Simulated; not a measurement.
# Ge2Te2Hf2, r2SCAN: a self-consistent calculation at fixed positions

Program: an electronic-structure code (development build), plane waves with its own PAW datasets. The cell is a known structure type with other elements put in, then strained and with its atoms displaced. It was generated, and needn't be a real material.

## Input

Lengths are in Å, energies in eV and positions fractional. Keys for the starting density, mixing and convergence are left out.

```yaml
crystal:
  lattice:
    - [4.016, 0.078075, -0.025662]
    - [0.078075, 3.961994, -0.043767]
    - [-0.057079, -0.09735, 8.972132]
  atoms:
    - { symbol: Ge, position: [0.895862, 0.059111, 0.992137] }
    - { symbol: Ge, position: [0.559672, 0.520174, 0.003002] }
    - { symbol: Te, position: [0.9959, 0.495343, 0.641755] }
    - { symbol: Te, position: [0.47291, 0.008228, 0.348312] }
    - { symbol: Hf, position: [0.013125, 0.475327, 0.257875] }
    - { symbol: Hf, position: [0.540596, 0.004769, 0.755858] }
kpoints:
  mp_grid: { grid: [5, 5, 2], shift: [0.5, 0.0, 0.5] }
magnetization:
  spin_polarized: false
scf:
  occupations: { method: fermi_dirac, width: 0.0686 }
  lower_state_search: "off"
hamiltonian:
  pseudopotentials: { kind: paw }
  xc: r2scan
basis:
  ecutwfc: 500
```

## Result

- Free energy: -54064.0221 eV per cell, -9010.6703 eV per atom (its zero depends on the PAW datasets)
- Energy extrapolated to zero smearing: -54064.0153 eV per cell
- Valence electrons: 112
- k-points at the start of the run: 25
- Spin: not polarised

Electrons near each atom are the smooth valence density's integral over a sphere (radii in Å: Ge 1.40, Te 1.40, Hf 1.40). The spheres may overlap, only waves up to 11 Å⁻¹ are summed, and the values aren't ionic charges.

| Atom | Electrons |
|---|---|
| Ge 1 | 13.21 |
| Ge 2 | 13.13 |
| Te 3 | 14.24 |
| Te 4 | 14.30 |
| Hf 5 | 23.80 |
| Hf 6 | 23.85 |

Long-wave Fourier components of the smooth valence density, as its integral over the cell times exp(-iG·r), in electrons:

| h k l | d, Å | Re | Im |
|---|---|---|---|
| 0 0 1 | 8.970 | 8.33 | -0.13 |
| 0 0 2 | 4.485 | -25.5 | 3.95 |
| 1 0 0 | 4.013 | -0.78 | 12.6 |
| 0 1 0 | 3.959 | -0.42 | -7.30 |
| 1 0 -1 | 3.680 | 4.84 | 31.7 |
| 0 1 -1 | 3.651 | 4.00 | -23.6 |
| 1 0 1 | 3.647 | -12.3 | -8.47 |
| 0 1 1 | 3.594 | -0.87 | 19.8 |
| 1 0 -2 | 3.009 | -1.85 | 23.5 |
| 0 1 -2 | 3.000 | -2.86 | -17.9 |
| 0 0 3 | 2.990 | 36.9 | 2.43 |
| 1 0 2 | 2.973 | 0.36 | -9.51 |
| 0 1 2 | 2.937 | -1.11 | 19.8 |
| 1 1 0 | 2.875 | -33.5 | 0.09 |

This state isn't known to be the ground state.
